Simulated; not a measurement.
# Br6Nb2, PBE with spin-orbit coupling: a self-consistent calculation at fixed positions

Program: an electronic-structure code (development build), plane waves with its own PAW datasets. The cell is a known structure type with other elements put in, at an estimated volume. It was generated, and needn't be a real material.

## Input

Lengths are in Å, energies in eV and positions fractional. Keys for the starting density, mixing and convergence are left out.

```yaml
crystal:
  lattice:
    - [6.49633417, 0.0, 0.0]
    - [-3.24816758, 5.62599339, 0.0]
    - [0.0, 0.0, 5.92198306]
  atoms:
    - { symbol: Br, position: [0.31705, 0.0, 0.25] }
    - { symbol: Br, position: [0.31705, 0.31705, 0.75] }
    - { symbol: Br, position: [0.0, 0.31705, 0.25] }
    - { symbol: Br, position: [0.68295, 0.0, 0.75] }
    - { symbol: Br, position: [0.68295, 0.68295, 0.25] }
    - { symbol: Br, position: [0.0, 0.68295, 0.75] }
    - { symbol: Nb, position: [0.0, 0.0, 0.0], spin: 1, spin_axis: [0.0, 0.0, 1.0] }
    - { symbol: Nb, position: [0.0, 0.0, 0.5], spin: -1, spin_axis: [0.0, 0.0, 1.0] }
kpoints:
  mp_grid: { grid: [3, 3, 3], shift: [0.0, 0.0, 0.5] }
magnetization:
  noncollinear: true
  spin_orbit: true
scf:
  occupations: { method: gaussian, width: 0.2277 }
hamiltonian:
  pseudopotentials: { kind: paw_fr }
  xc: pbe
basis:
  ecutwfc: 420
```

## Result

- Free energy: -25813.9204 eV per cell, -3226.7401 eV per atom (its zero depends on the PAW datasets)
- Energy extrapolated to zero smearing: -25813.8030 eV per cell
- Valence electrons: 68
- k-points at the start of the run: 6
- Spin: spinor wavefunctions
- Total spin moment of the cell: about (0.0, 0.0, 0.0) μB

Electrons near each atom are the smooth valence density's integral over a sphere (radii in Å: Br 1.40, Nb 1.40). The spheres may overlap, only waves up to 11 Å⁻¹ are summed, and the values aren't ionic charges. The spin moments are the program's own, under a smooth weight round each atom that overlaps its neighbours', so an atom can show some of a neighbour's spin and they needn't add up to the total.

| Atom | Electrons | Spin moment (x, y, z), μB |
|---|---|---|
| Br 1 | 6.21 | 0.00, 0.00, 0.00 |
| Br 2 | 6.21 | 0.00, 0.00, 0.00 |
| Br 3 | 6.21 | 0.00, 0.00, 0.00 |
| Br 4 | 6.21 | 0.00, 0.00, 0.00 |
| Br 5 | 6.21 | 0.00, 0.00, 0.00 |
| Br 6 | 6.21 | 0.00, 0.00, 0.00 |
| Nb 7 | 11.54 | 0.00, 0.00, 0.81 |
| Nb 8 | 11.54 | 0.00, 0.00, -0.81 |

Long-wave Fourier components of the smooth valence density, as the integral over the cell of the density times exp(-iG·r), in electrons:

| h k l | d, Å | Re | Im |
|---|---|---|---|
| 1 0 0 | 5.626 | 22.9 | 0.00 |
| 1 -1 0 | 5.626 | 22.9 | 0.00 |
| 0 1 0 | 5.626 | 22.9 | 0.00 |
| 2 -1 0 | 3.248 | 5.16 | 0.00 |
| 1 1 0 | 3.248 | 5.16 | 0.00 |
| 1 -2 0 | 3.248 | 5.16 | 0.00 |
| 0 0 2 | 2.961 | -3.55 | 0.00 |
| 2 -1 1 | 2.848 | 13.2 | 0.00 |
| 2 -1 -1 | 2.848 | -13.2 | 0.00 |
| 1 1 1 | 2.848 | -13.2 | 0.00 |
| 1 1 -1 | 2.848 | 13.2 | 0.00 |
| 1 -2 1 | 2.848 | -13.2 | 0.00 |
| 1 -2 -1 | 2.848 | 13.2 | 0.00 |
| 2 0 0 | 2.813 | 10.7 | 0.00 |

This state isn't known to be the ground state.
